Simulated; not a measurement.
# Br2Yb2O2, PBE +U with spin-orbit coupling: a self-consistent calculation at fixed positions

Program: an electronic-structure code (development build), plane waves with its own PAW datasets. The cell is strained, with displaced atoms. It was generated, and needn't be a real material.

## Input

Lengths are in Å, energies in eV and positions fractional. Keys for the starting density, mixing and convergence are left out.

```yaml
crystal:
  lattice:
    - [3.713682, 0.078737, 0.028325]
    - [0.078737, 3.866101, 0.049428]
    - [0.062185, 0.108514, 8.010331]
  atoms:
    - { symbol: Br, position: [0.001387, 0.499384, 0.665858] }
    - { symbol: Br, position: [0.500383, 0.003939, 0.328081] }
    - { symbol: Yb, position: [0.002992, 0.498192, 0.134699], spin: 1, spin_axis: [0.00776, 0.01355, 0.99988] }
    - { symbol: Yb, position: [0.504575, 0.999006, 0.863429], spin: -1, spin_axis: [0.00776, 0.01355, 0.99988] }
    - { symbol: O, position: [0.993337, 0.992825, 0.001342] }
    - { symbol: O, position: [0.500738, 0.501747, 0.000404] }
kpoints:
  mp_grid: { grid: [5, 5, 3], shift: [0.5, 0.0, 0.5] }
magnetization:
  noncollinear: true
  spin_orbit: true
scf:
  occupations: { method: gaussian, width: 0.2583 }
hamiltonian:
  pseudopotentials: { kind: paw_fr }
  xc: pbe
  hubbard:
    projectors: all-electron-ortho-atomic
    sites: [{ species: Yb, l: f, u_eff: 5.35 }]
basis:
  ecutwfc: 420
```

## Result

- Free energy: -34332.8757 eV per cell, -5722.1460 eV per atom (its zero depends on the PAW datasets)
- Energy extrapolated to zero smearing: -34332.8757 eV per cell
- Valence electrons: 74
- k-points at the start of the run: 75
- Spin: spinor wavefunctions
- Total spin moment of the cell: about (0.0, 0.0, 0.0) μB

Electrons near each atom are the smooth valence density's integral over a sphere (radii in Å: Br 1.40, Yb 1.40, O 0.95). The spheres may overlap, only waves up to 11 Å⁻¹ are summed, and the values aren't ionic charges. The spin moments are the program's own, under a smooth weight round each atom that overlaps its neighbours', so an atom can show some of a neighbour's spin and they needn't add up to the total.

| Atom | Electrons | Spin moment (x, y, z), μB |
|---|---|---|
| Br 1 | 6.13 | 0.00, 0.00, 0.00 |
| Br 2 | 6.14 | 0.00, 0.00, 0.00 |
| Yb 3 | 22.12 | 0.01, 0.12, 0.05 |
| Yb 4 | 22.08 | -0.03, -0.12, -0.05 |
| O 5 | 5.81 | 0.00, 0.00, 0.00 |
| O 6 | 5.81 | 0.00, 0.00, 0.00 |

Eigenvalues of the Hubbard occupation matrices (spin and orbital together):

- Yb 3 4f: 0.03 1.00 1.00 1.00 1.00 1.00 1.00 1.00 1.00 1.00 1.00 1.00 1.00 1.00
- Yb 4 4f: 0.03 1.00 1.00 1.00 1.00 1.00 1.00 1.00 1.00 1.00 1.00 1.00 1.00 1.00

Long-wave Fourier components of the smooth valence density, as the integral over the cell of the density times exp(-iG·r), in electrons:

| h k l | d, Å | Re | Im |
|---|---|---|---|
| 0 0 1 | 8.008 | 35.0 | -0.01 |
| 0 0 2 | 4.004 | 1.08 | -0.35 |
| 0 1 0 | 3.863 | -0.01 | 0.07 |
| 1 0 0 | 3.711 | 0.00 | 0.40 |
| 0 1 1 | 3.515 | -0.35 | 20.3 |
| 0 1 -1 | 3.444 | 0.26 | -19.6 |
| 1 0 1 | 3.386 | -0.55 | -19.6 |
| 1 0 -1 | 3.348 | 0.62 | 20.2 |
| 0 1 2 | 2.817 | -0.76 | 35.6 |
| 0 1 -2 | 2.745 | -0.29 | -34.2 |
| 1 0 2 | 2.742 | -0.24 | -34.4 |
| 1 1 0 | 2.733 | -26.7 | 0.84 |
| 1 0 -2 | 2.702 | 1.23 | 34.3 |
| 0 0 3 | 2.669 | -12.5 | -0.33 |

This state isn't known to be the ground state.
